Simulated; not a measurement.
# Tl2Au6Rb4, LDA with spin-orbit coupling: a self-consistent calculation at fixed positions

Program: an electronic-structure code (development build), plane waves with its own PAW datasets. The cell is strained, with displaced atoms. It was generated, and needn't be a real material.

## Input

Lengths are in Å, energies in eV and positions fractional. Keys for the starting density, mixing and convergence are left out.

```yaml
crystal:
  lattice:
    - [5.941416, -0.336137, 0.185969]
    - [-0.400388, 6.949051, -0.220543]
    - [0.297193, -0.295889, 9.012274]
  atoms:
    - { symbol: Tl, position: [0.251058, 0.498566, 0.571409] }
    - { symbol: Tl, position: [0.728706, 0.535032, 0.414738] }
    - { symbol: Au, position: [0.286718, 0.215298, 0.790415] }
    - { symbol: Au, position: [0.208571, 0.768656, 0.795399] }
    - { symbol: Au, position: [0.735258, 0.742796, 0.206912] }
    - { symbol: Au, position: [0.758981, 0.218255, 0.204928] }
    - { symbol: Au, position: [0.003613, 0.002758, 0.992205] }
    - { symbol: Au, position: [0.519678, 0.987475, 0.004952] }
    - { symbol: Rb, position: [0.217612, 0.006536, 0.36304] }
    - { symbol: Rb, position: [0.749739, 0.954902, 0.64018] }
    - { symbol: Rb, position: [0.271518, 0.522887, 0.128171] }
    - { symbol: Rb, position: [0.732497, 0.488343, 0.875185] }
kpoints:
  mp_grid: { grid: [3, 3, 2], shift: [0.5, 0.0, 0.5] }
magnetization:
  noncollinear: true
  spin_orbit: true
scf:
  occupations: { method: fermi_dirac, width: 0.0247 }
hamiltonian:
  pseudopotentials: { kind: paw_fr }
  xc: lda
basis:
  ecutwfc: 420
```

## Result

- Free energy: -112453.2000 eV per cell, -9371.1000 eV per atom (its zero depends on the PAW datasets)
- Energy extrapolated to zero smearing: -112453.1999 eV per cell
- Valence electrons: 176
- k-points at the start of the run: 9
- Spin: spinor wavefunctions, with every site's spin moment under 0.01 μB

Electrons near each atom are the smooth valence density's integral over a sphere (radii in Å: Tl 1.40, Au 1.40, Rb 1.40). The spheres may overlap, only waves up to 11 Å⁻¹ are summed, and the values aren't ionic charges.

| Atom | Electrons |
|---|---|
| Tl 1 | 11.33 |
| Tl 2 | 11.47 |
| Au 3 | 17.75 |
| Au 4 | 17.83 |
| Au 5 | 17.89 |
| Au 6 | 17.79 |
| Au 7 | 17.79 |
| Au 8 | 17.74 |
| Rb 9 | 7.44 |
| Rb 10 | 7.45 |
| Rb 11 | 7.47 |
| Rb 12 | 7.46 |

Long-wave Fourier components of the smooth valence density, as its integral over the cell times exp(-iG·r), in electrons:

| h k l | d, Å | Re | Im |
|---|---|---|---|
| 0 0 1 | 8.987 | 35.1 | -0.53 |
| 0 1 0 | 6.906 | 20.1 | 6.32 |
| 1 0 0 | 5.904 | -1.85 | 2.65 |
| 0 1 -1 | 5.640 | 34.5 | -4.95 |
| 0 1 1 | 5.326 | 35.6 | 2.63 |
| 1 0 1 | 5.073 | 50.4 | 4.68 |
| 1 0 -1 | 4.806 | -50.6 | 0.63 |
| 1 -1 0 | 4.755 | 7.38 | -4.25 |
| 0 0 2 | 4.493 | -13.4 | 1.10 |
| 1 -1 1 | 4.365 | 2.02 | -0.66 |
| 1 1 0 | 4.261 | 0.93 | 2.22 |
| 1 -1 -1 | 4.058 | -11.8 | 0.94 |
| 0 1 -2 | 3.873 | 10.8 | 0.04 |
| 1 1 1 | 3.859 | -7.50 | -0.59 |

This state isn't known to be the ground state.
